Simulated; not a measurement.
# Ca2S2O8, r2SCAN: a self-consistent calculation at fixed positions

Program: an electronic-structure code (development build), plane waves with its own PAW datasets. The cell is strained, with displaced atoms. It was generated, and needn't be a real material.

## Input

Lengths are in Å, energies in eV and positions fractional. Keys for the starting density, mixing and convergence are left out.

```yaml
crystal:
  lattice:
    - [-6.903045, -0.017781, -0.028217]
    - [0.003698, -3.438314, 3.062153]
    - [0.021458, 3.489902, 3.119952]
  atoms:
    - { symbol: Ca, position: [0.228338, 0.365597, 0.349952] }
    - { symbol: Ca, position: [0.708226, 0.677672, 0.645979] }
    - { symbol: S, position: [0.73923, 0.13709, 0.140783] }
    - { symbol: S, position: [0.237294, 0.82713, 0.859521] }
    - { symbol: O, position: [0.755359, 0.860263, 0.177825] }
    - { symbol: O, position: [0.738529, 0.215419, 0.827826] }
    - { symbol: O, position: [0.254545, 0.156012, 0.822899] }
    - { symbol: O, position: [0.24022, 0.809801, 0.174893] }
    - { symbol: O, position: [0.93551, 0.301805, 0.297389] }
    - { symbol: O, position: [0.548761, 0.352243, 0.312705] }
    - { symbol: O, position: [0.438615, 0.720874, 0.717469] }
    - { symbol: O, position: [0.067223, 0.690665, 0.655327] }
kpoints:
  mp_grid: { grid: [3, 4, 4], shift: [0.5, 0.5, 0.0] }
magnetization:
  spin_polarized: false
scf:
  occupations: { method: gaussian, width: 0.0108 }
  lower_state_search: "off"
hamiltonian:
  pseudopotentials: { kind: paw }
  xc: r2scan
basis:
  ecutwfc: 500
```

## Result

- Free energy: -10006.0564 eV per cell, -833.8380 eV per atom (its zero depends on the PAW datasets)
- Energy extrapolated to zero smearing: -10006.0564 eV per cell
- Valence electrons: 80
- k-points at the start of the run: 24
- Spin: not polarised

Electrons near each atom are the smooth valence density's integral over a sphere (radii in Å: Ca 1.40, S 1.32, O 0.95). The spheres may overlap, only waves up to 11 Å⁻¹ are summed, and the values aren't ionic charges.

| Atom | Electrons |
|---|---|
| Ca 1 | 8.74 |
| Ca 2 | 8.83 |
| S 3 | 9.02 |
| S 4 | 8.77 |
| O 5 | 6.21 |
| O 6 | 5.85 |
| O 7 | 5.88 |
| O 8 | 5.94 |
| O 9 | 5.79 |
| O 10 | 5.67 |
| O 11 | 5.91 |
| O 12 | 5.82 |

Long-wave Fourier components of the smooth valence density, as the integral over the cell of the density times exp(-iG·r), in electrons:

| h k l | d, Å | Re | Im |
|---|---|---|---|
| 1 0 0 | 6.903 | -1.33 | -0.79 |
| 0 0 1 | 4.651 | -2.17 | -0.51 |
| 0 1 0 | 4.574 | -2.38 | 1.63 |
| 1 0 -1 | 3.874 | -2.02 | 3.85 |
| 1 0 1 | 3.840 | 0.72 | -3.08 |
| 1 -1 0 | 3.818 | -2.01 | 3.12 |
| 1 1 0 | 3.808 | 3.61 | -0.60 |
| 0 1 -1 | 3.464 | 25.7 | -3.15 |
| 2 0 0 | 3.451 | -21.8 | -5.80 |
| 1 1 -1 | 3.102 | -1.70 | 0.46 |
| 0 1 1 | 3.091 | -0.08 | 0.24 |
| 1 -1 1 | 3.090 | 0.06 | -1.66 |
| 1 -1 -1 | 2.829 | -11.8 | 0.16 |
| 1 1 1 | 2.812 | 13.2 | -1.23 |

This state isn't known to be the ground state.
